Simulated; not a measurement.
# Y4Te4, PBE: a self-consistent calculation at fixed positions

Program: an electronic-structure code (development build), plane waves with its own PAW datasets. The cell is strained, with displaced atoms. It was generated, and needn't be a real material.

## Input

Lengths are in Å, energies in eV and positions fractional. Keys for the starting density, mixing and convergence are left out.

```yaml
crystal:
  lattice:
    - [-3.035159, 0.031258, 3.066667]
    - [2.934354, -5.907212, 2.903347]
    - [2.895637, 5.931011, 2.989661]
  atoms:
    - { symbol: "Y", position: [0.927473, 0.215112, 0.748974] }
    - { symbol: "Y", position: [0.080911, 0.790246, 0.294833] }
    - { symbol: "Y", position: [0.546357, 0.235993, 0.21509] }
    - { symbol: "Y", position: [0.499385, 0.73481, 0.713057] }
    - { symbol: Te, position: [0.955504, 0.007664, 0.027201] }
    - { symbol: Te, position: [0.046026, 0.513691, 0.520195] }
    - { symbol: Te, position: [0.579925, 0.043759, 0.473622] }
    - { symbol: Te, position: [0.503018, 0.484817, 0.994839] }
kpoints:
  mp_grid: { grid: [4, 3, 3], shift: [0.0, 0.5, 0.0] }
magnetization:
  spin_polarized: false
scf:
  occupations: { method: gaussian, width: 0.0445 }
  lower_state_search: "off"
hamiltonian:
  pseudopotentials: { kind: paw }
  xc: pbe
basis:
  ecutwfc: 420
```

## Result

- Free energy: -43320.2140 eV per cell, -5415.0268 eV per atom (its zero depends on the PAW datasets)
- Energy extrapolated to zero smearing: -43320.2106 eV per cell
- Valence electrons: 108
- k-points at the start of the run: 19
- Spin: not polarised

Electrons near each atom are the smooth valence density's integral over a sphere (radii in Å: Y 1.40, Te 1.40). The spheres may overlap, only waves up to 11 Å⁻¹ are summed, and the values aren't ionic charges.

| Atom | Electrons |
|---|---|
| Y 1 | 9.19 |
| Y 2 | 9.03 |
| Y 3 | 9.28 |
| Y 4 | 9.02 |
| Te 5 | 14.48 |
| Te 6 | 14.40 |
| Te 7 | 14.58 |
| Te 8 | 14.34 |

Long-wave Fourier components of the smooth valence density, as its integral over the cell times exp(-iG·r), in electrons:

| h k l | d, Å | Re | Im |
|---|---|---|---|
| 0 0 1 | 6.808 | -2.66 | -2.16 |
| 0 1 0 | 6.772 | 3.85 | -4.78 |
| 0 1 -1 | 5.919 | 1.26 | 2.72 |
| 1 0 0 | 4.314 | -0.87 | 7.73 |
| 0 1 1 | 4.144 | -0.88 | -11.9 |
| 1 0 1 | 3.672 | -5.33 | 3.40 |
| 1 1 0 | 3.639 | 14.1 | 14.7 |
| 1 -1 0 | 3.638 | -5.14 | 7.38 |
| 1 0 -1 | 3.616 | -0.75 | 1.41 |
| 0 1 -2 | 3.570 | -1.73 | -4.89 |
| 0 2 -1 | 3.555 | -1.58 | 9.61 |
| 1 -1 1 | 3.511 | 18.4 | -1.55 |
| 1 1 -1 | 3.462 | 14.9 | -4.26 |
| 0 0 2 | 3.404 | 18.4 | -4.23 |

This state isn't known to be the ground state.
